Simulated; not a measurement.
# Ta2Se4Nb2, HSE06: a self-consistent calculation at fixed positions

Program: an electronic-structure code (development build), plane waves with its own PAW datasets. The cell is a known structure type with other elements put in, then strained and with its atoms displaced. It was generated, and needn't be a real material.

## Input

Lengths are in Å, energies in eV and positions fractional. Keys for the starting density, mixing and convergence are left out.

```yaml
crystal:
  lattice:
    - [3.226787, -0.025463, 0.073194]
    - [-1.635445, 2.873203, -0.002481]
    - [0.358399, 0.192893, 16.254827]
  atoms:
    - { symbol: Ta, position: [0.953126, 0.004245, 0.005235] }
    - { symbol: Ta, position: [0.024674, 0.029976, 0.486998] }
    - { symbol: Se, position: [0.266634, 0.624303, 0.149962] }
    - { symbol: Se, position: [0.623433, 0.336366, 0.647752] }
    - { symbol: Se, position: [0.346465, 0.628132, 0.342514] }
    - { symbol: Se, position: [0.635507, 0.353637, 0.855173] }
    - { symbol: Nb, position: [0.032194, 0.000778, 0.249426] }
    - { symbol: Nb, position: [0.09472, 0.090441, 0.748241] }
kpoints:
  mp_grid: { grid: [4, 4, 1], shift: [0, 0, 0] }
magnetization:
  spin_polarized: false
scf:
  occupations: { method: fermi_dirac }
hamiltonian:
  pseudopotentials: { kind: paw }
  xc: hse06
basis:
  ecutwfc: 420
```

## Result

The hybrid ran on the mesh above. Its free energy and density were then corrected to a 6×6×2 mesh, by adding the change that a PBE run showed between the two meshes.

- Free energy: -50854.6358 eV per cell, -6356.8295 eV per atom (its zero depends on the PAW datasets)
- Valence electrons: 116
- k-points at the start of the run: 10
- Spin: not polarised

Electrons near each atom are the smooth valence density's integral over a sphere (radii in Å: Ta 1.40, Se 1.40, Nb 1.40). The spheres may overlap, only waves up to 11 Å⁻¹ are summed, and the values aren't ionic charges.

| Atom | Electrons |
|---|---|
| Ta 1 | 10.75 |
| Ta 2 | 10.72 |
| Se 3 | 15.49 |
| Se 4 | 15.54 |
| Se 5 | 15.59 |
| Se 6 | 15.34 |
| Nb 7 | 11.97 |
| Nb 8 | 11.87 |

Long-wave Fourier components of the smooth valence density, as its integral over the cell times exp(-iG·r), in electrons:

| h k l | d, Å | Re | Im |
|---|---|---|---|
| 0 0 1 | 16.239 | 0.78 | -2.29 |
| 0 0 2 | 8.120 | -18.9 | 0.43 |
| 0 0 3 | 5.413 | 1.24 | 0.25 |
| 0 0 4 | 4.060 | -6.14 | 1.18 |
| 0 0 5 | 3.248 | -3.55 | -4.30 |
| 0 1 0 | 2.860 | -3.05 | -7.16 |
| 1 -1 0 | 2.829 | 10.7 | -1.39 |
| 0 1 1 | 2.828 | 28.3 | 2.51 |
| 0 1 -1 | 2.805 | -29.9 | 0.36 |
| 1 -1 1 | 2.800 | 27.3 | 3.47 |
| 1 0 0 | 2.789 | 1.02 | -7.77 |
| 1 -1 -1 | 2.774 | -32.7 | -2.24 |
| 1 0 1 | 2.772 | -22.3 | -5.55 |
| 1 0 -1 | 2.726 | 27.3 | 8.64 |

This state isn't known to be the ground state.
